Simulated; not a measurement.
# Ti4Zr6Ga6, LDA: a self-consistent calculation at fixed positions

Program: an electronic-structure code (development build), plane waves with its own PAW datasets. The cell is strained, with displaced atoms. It was generated, and needn't be a real material.

## Input

Lengths are in Å, energies in eV and positions fractional. Keys for the starting density, mixing and convergence are left out.

```yaml
crystal:
  lattice:
    - [7.825746, -0.243551, -0.068245]
    - [-4.123794, 6.884046, 0.175693]
    - [-0.047465, 0.113694, 5.412721]
  atoms:
    - { symbol: Ti, position: [0.354006, 0.669982, 0.986172] }
    - { symbol: Ti, position: [0.689475, 0.35919, 0.519102] }
    - { symbol: Ti, position: [0.663362, 0.345897, 0.024354] }
    - { symbol: Ti, position: [0.310605, 0.667002, 0.49923] }
    - { symbol: Zr, position: [0.223506, 0.981427, 0.25147] }
    - { symbol: Zr, position: [0.233123, 0.213922, 0.729735] }
    - { symbol: Zr, position: [0.9981, 0.248001, 0.243358] }
    - { symbol: Zr, position: [0.755505, 0.998302, 0.747674] }
    - { symbol: Zr, position: [0.762916, 0.763589, 0.250053] }
    - { symbol: Zr, position: [0.997872, 0.780248, 0.753088] }
    - { symbol: Ga, position: [0.607185, 0.99315, 0.23335] }
    - { symbol: Ga, position: [0.61117, 0.628527, 0.75816] }
    - { symbol: Ga, position: [0.987149, 0.601543, 0.246236] }
    - { symbol: Ga, position: [0.38574, 0.991868, 0.759099] }
    - { symbol: Ga, position: [0.394029, 0.4045, 0.268451] }
    - { symbol: Ga, position: [0.003669, 0.41178, 0.768794] }
kpoints:
  mp_grid: { grid: [3, 3, 4], shift: [0.0, 0.5, 0.5] }
magnetization:
  spin_polarized: false
scf:
  occupations: { method: fermi_dirac }
  lower_state_search: "off"
hamiltonian:
  pseudopotentials: { kind: paw }
  xc: lda
basis:
  ecutwfc: 420
```

## Result

- Free energy: -56515.0078 eV per cell, -3532.1880 eV per atom (its zero depends on the PAW datasets)
- Energy extrapolated to zero smearing: -56514.7351 eV per cell
- Valence electrons: 198
- k-points at the start of the run: 18
- Spin: not polarised

Electrons near each atom are the smooth valence density's integral over a sphere (radii in Å: Ti 1.40, Zr 1.40, Ga 1.40). The spheres may overlap, only waves up to 11 Å⁻¹ are summed, and the values aren't ionic charges.

| Atom | Electrons |
|---|---|
| Ti 1 | 11.05 |
| Ti 2 | 10.95 |
| Ti 3 | 10.92 |
| Ti 4 | 10.97 |
| Zr 5 | 10.12 |
| Zr 6 | 10.09 |
| Zr 7 | 10.11 |
| Zr 8 | 10.11 |
| Zr 9 | 10.15 |
| Zr 10 | 10.26 |
| Ga 11 | 12.42 |
| Ga 12 | 12.52 |
| Ga 13 | 12.57 |
| Ga 14 | 12.47 |
| Ga 15 | 12.40 |
| Ga 16 | 12.42 |

Long-wave Fourier components of the smooth valence density, as its integral over the cell times exp(-iG·r), in electrons:

| h k l | d, Å | Re | Im |
|---|---|---|---|
| 1 -1 0 | 6.951 | -10.7 | -0.73 |
| 0 1 0 | 6.748 | -11.7 | 6.81 |
| 1 0 0 | 6.588 | -8.63 | 1.67 |
| 0 0 1 | 5.409 | 1.81 | 0.47 |
| 1 -1 -1 | 4.343 | -1.79 | 1.98 |
| 0 1 1 | 4.308 | -0.62 | 4.56 |
| 1 -1 1 | 4.198 | -1.47 | 2.05 |
| 1 0 1 | 4.195 | -0.25 | 2.33 |
| 1 0 -1 | 4.166 | -4.41 | 3.56 |
| 0 1 -1 | 4.138 | 3.59 | -2.23 |
| 1 -2 0 | 4.007 | -1.57 | -0.74 |
| 2 -1 0 | 3.907 | -7.23 | -3.31 |
| 1 1 0 | 3.799 | -6.32 | -5.55 |
| 2 -2 0 | 3.475 | -2.36 | -1.38 |

This state isn't known to be the ground state.
